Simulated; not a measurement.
# YHgBr2O2, r2SCAN: a self-consistent calculation at fixed positions

Program: an electronic-structure code (development build), plane waves with its own PAW datasets. The cell is a crystal's, with a point defect. It was generated, and needn't be a real material.

## Input

Lengths are in Å, energies in eV and positions fractional. Keys for the starting density, mixing and convergence are left out.

```yaml
crystal:
  lattice:
    - [3.99804, 0.137937, 0.008307]
    - [0.137937, 3.948402, -0.033298]
    - [0.015947, -0.063919, 7.544903]
  atoms:
    - { symbol: "Y", position: [0.018227, 0.493588, 0.174993] }
    - { symbol: Hg, position: [0.50556, 0.97868, 0.830179] }
    - { symbol: Br, position: [0.00828, 0.47756, 0.621042] }
    - { symbol: Br, position: [0.501952, 0.015634, 0.378459] }
    - { symbol: O, position: [0.030542, 0.007479, 0.011749] }
    - { symbol: O, position: [0.478399, 0.50949, 0.997674] }
kpoints:
  mp_grid: { grid: [5, 5, 3], shift: [0.0, 0.0, 0.0] }
magnetization:
  spin_polarized: false
scf:
  occupations: { method: fermi_dirac }
  lower_state_search: "off"
hamiltonian:
  pseudopotentials: { kind: paw }
  xc: r2scan
basis:
  ecutwfc: 500
```

## Result

- Free energy: -24413.7199 eV per cell, -4068.9533 eV per atom (its zero depends on the PAW datasets)
- Energy extrapolated to zero smearing: -24413.6582 eV per cell
- Valence electrons: 57
- k-points at the start of the run: 38
- Spin: not polarised

Electrons near each atom are the smooth valence density's integral over a sphere (radii in Å: Y 1.40, Hg 1.40, Br 1.40, O 0.95). The spheres may overlap, only waves up to 11 Å⁻¹ are summed, and the values aren't ionic charges.

| Atom | Electrons |
|---|---|
| Y 1 | 8.74 |
| Hg 2 | 18.31 |
| Br 3 | 6.02 |
| Br 4 | 6.12 |
| O 5 | 5.56 |
| O 6 | 5.55 |

Long-wave Fourier components of the smooth valence density, as its integral over the cell times exp(-iG·r), in electrons:

| h k l | d, Å | Re | Im |
|---|---|---|---|
| 0 0 1 | 7.544 | 15.8 | 7.37 |
| 1 0 0 | 3.991 | -8.29 | -2.11 |
| 0 1 0 | 3.941 | 8.10 | 0.78 |
| 0 0 2 | 3.772 | -1.12 | 6.39 |
| 1 0 1 | 3.535 | -4.96 | -14.5 |
| 1 0 -1 | 3.520 | -3.04 | 11.3 |
| 0 1 -1 | 3.518 | 5.64 | -10.5 |
| 0 1 1 | 3.469 | 2.09 | 13.4 |
| 1 1 0 | 2.907 | -13.8 | -1.47 |
| 0 1 -2 | 2.749 | -1.92 | -18.2 |
| 1 0 2 | 2.748 | 2.38 | -20.3 |
| 1 0 -2 | 2.734 | 4.48 | 17.7 |
| 1 1 -1 | 2.721 | 2.43 | 4.97 |
| 1 -1 0 | 2.712 | -12.1 | 3.10 |

This state isn't known to be the ground state.
